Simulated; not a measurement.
# Sr4S4, PBE: a self-consistent calculation at fixed positions

Program: an electronic-structure code (development build), plane waves with its own PAW datasets. The cell is strained, with displaced atoms. It was generated, and needn't be a real material.

## Input

Lengths are in Å, energies in eV and positions fractional. Keys for the starting density, mixing and convergence are left out.

```yaml
crystal:
  lattice:
    - [-3.061071, 6.122291, 3.13496]
    - [3.307153, -2.771953, 5.937617]
    - [3.165875, 3.016973, 0.193149]
  atoms:
    - { symbol: Sr, position: [0.028828, 0.0111, 0.008922] }
    - { symbol: Sr, position: [0.04647, 0.515892, 0.483258] }
    - { symbol: Sr, position: [0.498936, 0.771248, 0.74457] }
    - { symbol: Sr, position: [0.531503, 0.265982, 0.230292] }
    - { symbol: S, position: [0.285574, 0.376965, 0.809275] }
    - { symbol: S, position: [0.236363, 0.873109, 0.388177] }
    - { symbol: S, position: [0.795324, 0.125362, 0.565814] }
    - { symbol: S, position: [0.733629, 0.604085, 0.167301] }
kpoints:
  mp_grid: { grid: [3, 3, 4], shift: [0.0, 0.5, 0.5] }
magnetization:
  spin_polarized: false
scf:
  occupations: { method: fermi_dirac }
  lower_state_search: "off"
hamiltonian:
  pseudopotentials: { kind: paw }
  xc: pbe
basis:
  ecutwfc: 420
```

## Result

- Free energy: -17801.3238 eV per cell, -2225.1655 eV per atom (its zero depends on the PAW datasets)
- Energy extrapolated to zero smearing: -17801.3238 eV per cell
- Valence electrons: 64
- k-points at the start of the run: 18
- Spin: not polarised

Electrons near each atom are the smooth valence density's integral over a sphere (radii in Å: Sr 1.40, S 1.32). The spheres may overlap, only waves up to 11 Å⁻¹ are summed, and the values aren't ionic charges.

| Atom | Electrons |
|---|---|
| Sr 1 | 8.06 |
| Sr 2 | 8.05 |
| Sr 3 | 8.01 |
| Sr 4 | 8.07 |
| S 5 | 5.37 |
| S 6 | 5.41 |
| S 7 | 5.34 |
| S 8 | 5.33 |

Long-wave Fourier components of the smooth valence density, as the integral over the cell of the density times exp(-iG·r), in electrons:

| h k l | d, Å | Re | Im |
|---|---|---|---|
| 0 1 0 | 7.168 | -0.30 | -0.25 |
| 1 0 0 | 7.084 | -0.08 | -2.31 |
| 1 -1 0 | 5.602 | 0.34 | 0.23 |
| 1 1 0 | 4.617 | 4.20 | -0.04 |
| 1 0 1 | 4.178 | 1.87 | -0.46 |
| 0 0 1 | 4.147 | -2.83 | -1.75 |
| 0 1 1 | 3.854 | 0.35 | -0.27 |
| 1 1 1 | 3.677 | 7.63 | -5.81 |
| 0 2 0 | 3.584 | 1.05 | 0.84 |
| 1 -1 1 | 3.546 | -1.39 | -2.39 |
| 2 0 0 | 3.542 | 7.44 | -5.01 |
| 1 -2 0 | 3.477 | 8.15 | 2.72 |
| 2 -1 0 | 3.448 | 0.12 | 1.45 |
| 0 1 -1 | 3.373 | 8.60 | -2.24 |

This state isn't known to be the ground state.
